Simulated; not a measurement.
# SnB2O6Mg, r2SCAN: a self-consistent calculation at fixed positions

Program: an electronic-structure code (development build), plane waves with its own PAW datasets. The cell is a slab in vacuum. It was generated, and needn't be a real material.

## Input

Lengths are in Å, energies in eV and positions fractional. Keys for the starting density, mixing and convergence are left out.

```yaml
crystal:
  lattice:
    - [8.938015, 0.0, 0.0]
    - [1.397699, -4.535684, 0.0]
    - [0.0, 0.0, 11.754652]
  atoms:
    - { symbol: Sn, position: [0.403861, 0.441022, 0.036213] }
    - { symbol: B, position: [0.783536, 0.269475, 0.011281] }
    - { symbol: B, position: [0.048044, 0.618733, 0.077888] }
    - { symbol: O, position: [0.659418, 0.450327, 0.043781] }
    - { symbol: O, position: [0.469783, 0.009858, 0.140037] }
    - { symbol: O, position: [0.361678, 0.676912, 0.188496] }
    - { symbol: O, position: [0.174317, 0.416551, 0.042574] }
    - { symbol: O, position: [0.972465, 0.536716, 0.161118] }
    - { symbol: O, position: [0.084607, 0.869157, 0.096462] }
    - { symbol: Mg, position: [0.723933, 0.770967, 0.145106] }
kpoints:
  mp_grid: { grid: [2, 4, 1], shift: [0.0, 0.0, 0.0] }
magnetization:
  spin_polarized: false
scf:
  occupations: { method: cold, width: 0.0978 }
  lower_state_search: "off"
hamiltonian:
  pseudopotentials: { kind: paw }
  xc: r2scan
basis:
  ecutwfc: 500
```

## Result

- Free energy: -11678.6313 eV per cell, -1167.8631 eV per atom (its zero depends on the PAW datasets)
- Energy extrapolated to zero smearing: -11678.6274 eV per cell
- Valence electrons: 66
- k-points at the start of the run: 6
- Spin: not polarised

Electrons near each atom are the smooth valence density's integral over a sphere (radii in Å: Sn 1.40, B 1.15, O 0.95, Mg 1.40). The spheres may overlap, only waves up to 11 Å⁻¹ are summed, and the values aren't ionic charges.

| Atom | Electrons |
|---|---|
| Sn 1 | 12.14 |
| B 2 | 3.75 |
| B 3 | 6.06 |
| O 4 | 5.94 |
| O 5 | 5.39 |
| O 6 | 5.32 |
| O 7 | 5.83 |
| O 8 | 5.80 |
| O 9 | 5.63 |
| Mg 10 | 8.77 |

Long-wave Fourier components of the smooth valence density, as its integral over the cell times exp(-iG·r), in electrons:

| h k l | d, Å | Re | Im |
|---|---|---|---|
| 0 0 1 | 11.755 | 49.4 | -33.8 |
| 1 0 0 | 8.542 | -7.92 | -4.47 |
| 1 0 1 | 6.910 | -7.11 | -1.50 |
| 1 0 -1 | 6.910 | -5.52 | -6.58 |
| 0 0 2 | 5.877 | 15.8 | -41.2 |
| 1 0 2 | 4.842 | -4.37 | -1.91 |
| 1 0 -2 | 4.842 | -3.11 | -6.45 |
| 1 1 0 | 4.607 | -2.03 | 8.73 |
| 0 1 0 | 4.536 | -18.4 | 8.57 |
| 1 1 1 | 4.289 | 2.79 | 15.1 |
| 1 1 -1 | 4.289 | -0.33 | 2.45 |
| 2 0 0 | 4.271 | 2.52 | 1.98 |
| 0 1 1 | 4.232 | -4.32 | 6.47 |
| 0 1 -1 | 4.232 | -28.1 | -3.28 |

This state isn't known to be the ground state.
